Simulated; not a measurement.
# Sr2H2Br2, PBE: a self-consistent calculation at fixed positions

Program: an electronic-structure code (development build), plane waves with its own PAW datasets. The cell is strained, with displaced atoms. It was generated, and needn't be a real material.

## Input

Lengths are in Å, energies in eV and positions fractional. Keys for the starting density, mixing and convergence are left out.

```yaml
crystal:
  lattice:
    - [4.245673, -0.082622, -0.035392]
    - [-0.082622, 4.086209, -0.053844]
    - [-0.06065, -0.092272, 7.012928]
  atoms:
    - { symbol: Sr, position: [0.022989, 0.453231, 0.137669] }
    - { symbol: Sr, position: [0.507984, 0.054231, 0.873571] }
    - { symbol: H, position: [0.017596, 0.965454, 0.016663] }
    - { symbol: H, position: [0.52553, 0.517941, 0.981078] }
    - { symbol: Br, position: [0.023033, 0.477428, 0.716959] }
    - { symbol: Br, position: [0.477163, 0.959063, 0.32976] }
kpoints:
  mp_grid: { grid: [4, 5, 3], shift: [0.0, 0.5, 0.5] }
magnetization:
  spin_polarized: false
scf:
  occupations: { method: fermi_dirac, width: 0.0449 }
  lower_state_search: "off"
hamiltonian:
  pseudopotentials: { kind: paw }
  xc: pbe
basis:
  ecutwfc: 420
```

## Result

- Free energy: -12693.2846 eV per cell, -2115.5474 eV per atom (its zero depends on the PAW datasets)
- Energy extrapolated to zero smearing: -12693.2846 eV per cell
- Valence electrons: 36
- k-points at the start of the run: 31
- Spin: not polarised

Electrons near each atom are the smooth valence density's integral over a sphere (radii in Å: Sr 1.40, H 0.66, Br 1.40). The spheres may overlap, only waves up to 11 Å⁻¹ are summed, and the values aren't ionic charges.

| Atom | Electrons |
|---|---|
| Sr 1 | 8.16 |
| Sr 2 | 8.18 |
| H 3 | 0.72 |
| H 4 | 0.73 |
| Br 5 | 6.18 |
| Br 6 | 6.12 |

Long-wave Fourier components of the smooth valence density, as the integral over the cell of the density times exp(-iG·r), in electrons:

| h k l | d, Å | Re | Im |
|---|---|---|---|
| 0 0 1 | 7.010 | 9.15 | 0.23 |
| 1 0 0 | 4.243 | -0.05 | -1.89 |
| 0 1 0 | 4.083 | -0.20 | -3.08 |
| 1 0 -1 | 3.659 | 1.56 | 1.41 |
| 1 0 1 | 3.601 | -0.06 | -1.23 |
| 0 1 -1 | 3.570 | -2.32 | -3.05 |
| 0 0 2 | 3.505 | -4.50 | 1.73 |
| 0 1 1 | 3.488 | 0.71 | -1.63 |
| 1 -1 0 | 3.002 | -12.6 | 1.49 |
| 1 1 0 | 2.885 | -11.9 | -0.16 |
| 1 -1 1 | 2.767 | -0.41 | -0.37 |
| 1 -1 -1 | 2.753 | -3.88 | -0.08 |
| 1 0 -2 | 2.726 | -0.76 | 12.1 |
| 1 1 -1 | 2.697 | 0.03 | 1.00 |

This state isn't known to be the ground state.
